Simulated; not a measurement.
# GaO2Cu, r2SCAN: a self-consistent calculation at fixed positions

Program: an electronic-structure code (development build), plane waves with its own PAW datasets. The cell is strained, with displaced atoms. It was generated, and needn't be a real material.

## Input

Lengths are in Å, energies in eV and positions fractional. Keys for the starting density, mixing and convergence are left out.

```yaml
crystal:
  lattice:
    - [0.785996, -1.341277, -2.628823]
    - [0.017557, 1.588994, -2.64963]
    - [5.219165, 1.351348, 2.594493]
  atoms:
    - { symbol: Ga, position: [0.49428, 0.524075, 0.507867] }
    - { symbol: O, position: [0.113867, 0.077147, 0.327348] }
    - { symbol: O, position: [0.904334, 0.848464, 0.68232] }
    - { symbol: Cu, position: [0.995516, 0.998396, 0.996399] }
kpoints:
  mp_grid: { grid: [7, 7, 3], shift: [0.5, 0.0, 0.5] }
magnetization:
  spin_polarized: false
scf:
  occupations: { method: gaussian, width: 0.0107 }
hamiltonian:
  pseudopotentials: { kind: paw }
  xc: r2scan
basis:
  ecutwfc: 500
```

## Result

- Free energy: -11559.2625 eV per cell, -2889.8156 eV per atom (its zero depends on the PAW datasets)
- Energy extrapolated to zero smearing: -11559.2625 eV per cell
- Valence electrons: 44
- k-points at the start of the run: 74
- Spin: not polarised

Electrons near each atom are the smooth valence density's integral over a sphere (radii in Å: Ga 1.40, O 0.95, Cu 1.40). The spheres may overlap, only waves up to 11 Å⁻¹ are summed, and the values aren't ionic charges.

| Atom | Electrons |
|---|---|
| Ga 1 | 12.65 |
| O 2 | 5.76 |
| O 3 | 5.81 |
| Cu 4 | 18.93 |

Long-wave Fourier components of the smooth valence density, as the integral over the cell of the density times exp(-iG·r), in electrons:

| h k l | d, Å | Re | Im |
|---|---|---|---|
| 0 0 1 | 5.732 | 1.18 | 1.09 |
| 0 0 2 | 2.866 | 17.7 | 0.12 |
| 1 1 -1 | 2.636 | 11.7 | 2.11 |
| 0 1 0 | 2.621 | 11.3 | 2.83 |
| 1 0 0 | 2.593 | 11.6 | -0.28 |
| 1 1 0 | 2.560 | 23.1 | -0.14 |
| 0 1 -1 | 2.530 | 23.4 | -0.45 |
| 1 0 -1 | 2.501 | 22.9 | 0.71 |
| 0 1 1 | 2.260 | 13.6 | -2.44 |
| 1 1 -2 | 2.258 | 14.0 | -1.72 |
| 1 0 1 | 2.245 | 13.7 | 1.09 |
| 1 1 1 | 2.122 | -1.55 | 1.01 |
| 0 1 -2 | 2.095 | -1.47 | -1.88 |
| 1 0 -2 | 2.077 | -1.55 | -1.20 |

This state isn't known to be the ground state.
